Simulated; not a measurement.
# Bi2Nd2I8, a composed functional: a self-consistent calculation at fixed positions

Program: an electronic-structure code (development build), plane waves with its own PAW datasets. The cell is a known structure type with other elements put in, then strained and with its atoms displaced. It was generated, and needn't be a real material.

## Input

Lengths are in Å, energies in eV and positions fractional. Keys for the starting density, mixing and convergence are left out.

```yaml
crystal:
  lattice:
    - [-1.744803, -0.121001, 8.653429]
    - [2.864814, -7.569016, 4.42543]
    - [7.566913, 0.046036, 0.004892]
  atoms:
    - { symbol: Bi, position: [0.50401, 0.993753, 0.760527] }
    - { symbol: Bi, position: [0.492123, 0.986335, 0.247583] }
    - { symbol: Nd, position: [0.846846, 0.294, 0.597039], spin: 3.0 }
    - { symbol: Nd, position: [0.125849, 0.741297, 0.400078], spin: 3.0 }
    - { symbol: I, position: [0.427343, 0.363269, 0.34112] }
    - { symbol: I, position: [0.191994, 0.392265, 0.781654] }
    - { symbol: I, position: [0.552009, 0.647448, 0.639104] }
    - { symbol: I, position: [0.784315, 0.645747, 0.205395] }
    - { symbol: I, position: [0.861916, 0.868598, 0.631548] }
    - { symbol: I, position: [0.265186, 0.880273, 0.988186] }
    - { symbol: I, position: [0.146527, 0.1214, 0.365026] }
    - { symbol: I, position: [0.741427, 0.129386, 0.009125] }
kpoints:
  mp_grid: { grid: [3, 3, 3], shift: [0.0, 0.5, 0.0] }
magnetization:
  spin_polarized: true
scf:
  occupations: { method: methfessel_paxton, width: 0.0195 }
hamiltonian:
  pseudopotentials: { kind: paw }
  xc: { exchange: { slater: 0.45, rpbe: 0.55 }, correlation: lyp }
basis:
  ecutwfc: 420
```

## Result

- Free energy: -98174.8587 eV per cell, -8181.2382 eV per atom (its zero depends on the PAW datasets)
- Energy extrapolated to zero smearing: -98174.8585 eV per cell
- Valence electrons: 194
- k-points at the start of the run: 14
- Spin: collinear
- Total spin moment of the cell: about 8.0 μB

Electrons near each atom are the smooth valence density's integral over a sphere (radii in Å: Bi 1.40, Nd 1.40, I 1.40). The spheres may overlap, only waves up to 11 Å⁻¹ are summed, and the values aren't ionic charges. The spin moments are the program's own, from other spheres that don't overlap.

| Atom | Electrons | Spin moment, μB |
|---|---|---|
| Bi 1 | 12.61 | 0.18 |
| Bi 2 | 12.61 | 0.11 |
| Nd 3 | 11.44 | 3.68 |
| Nd 4 | 11.45 | 3.62 |
| I 5 | 15.07 | 0.00 |
| I 6 | 15.08 | -0.01 |
| I 7 | 15.09 | 0.00 |
| I 8 | 15.08 | 0.00 |
| I 9 | 15.09 | -0.01 |
| I 10 | 15.07 | 0.00 |
| I 11 | 15.09 | -0.01 |
| I 12 | 15.08 | -0.01 |

Long-wave Fourier components of the smooth valence density, as its integral over the cell times exp(-iG·r), in electrons:

| h k l | d, Å | Re | Im |
|---|---|---|---|
| 1 1 0 | 7.586 | -12.9 | -1.79 |
| 0 1 0 | 7.529 | 25.0 | 5.27 |
| 1 0 0 | 7.421 | -13.8 | -0.71 |
| 0 0 1 | 6.673 | -18.4 | -0.92 |
| 0 1 1 | 6.636 | 15.8 | -4.84 |
| 1 0 -1 | 6.275 | -1.42 | -0.98 |
| 1 1 1 | 5.153 | -4.83 | 0.35 |
| 1 1 -1 | 4.879 | 0.79 | -0.08 |
| 1 -1 -1 | 4.764 | 3.13 | 8.64 |
| 1 2 0 | 4.391 | 7.97 | -7.69 |
| 2 1 0 | 4.326 | 4.27 | 5.38 |
| 1 -1 0 | 4.294 | 4.45 | 0.95 |
| 1 2 1 | 4.273 | 15.5 | -5.72 |
| 1 0 1 | 4.232 | -13.4 | 2.51 |

This state isn't known to be the ground state. An open f shell has many self-consistent states, and a run often ends in a higher one.
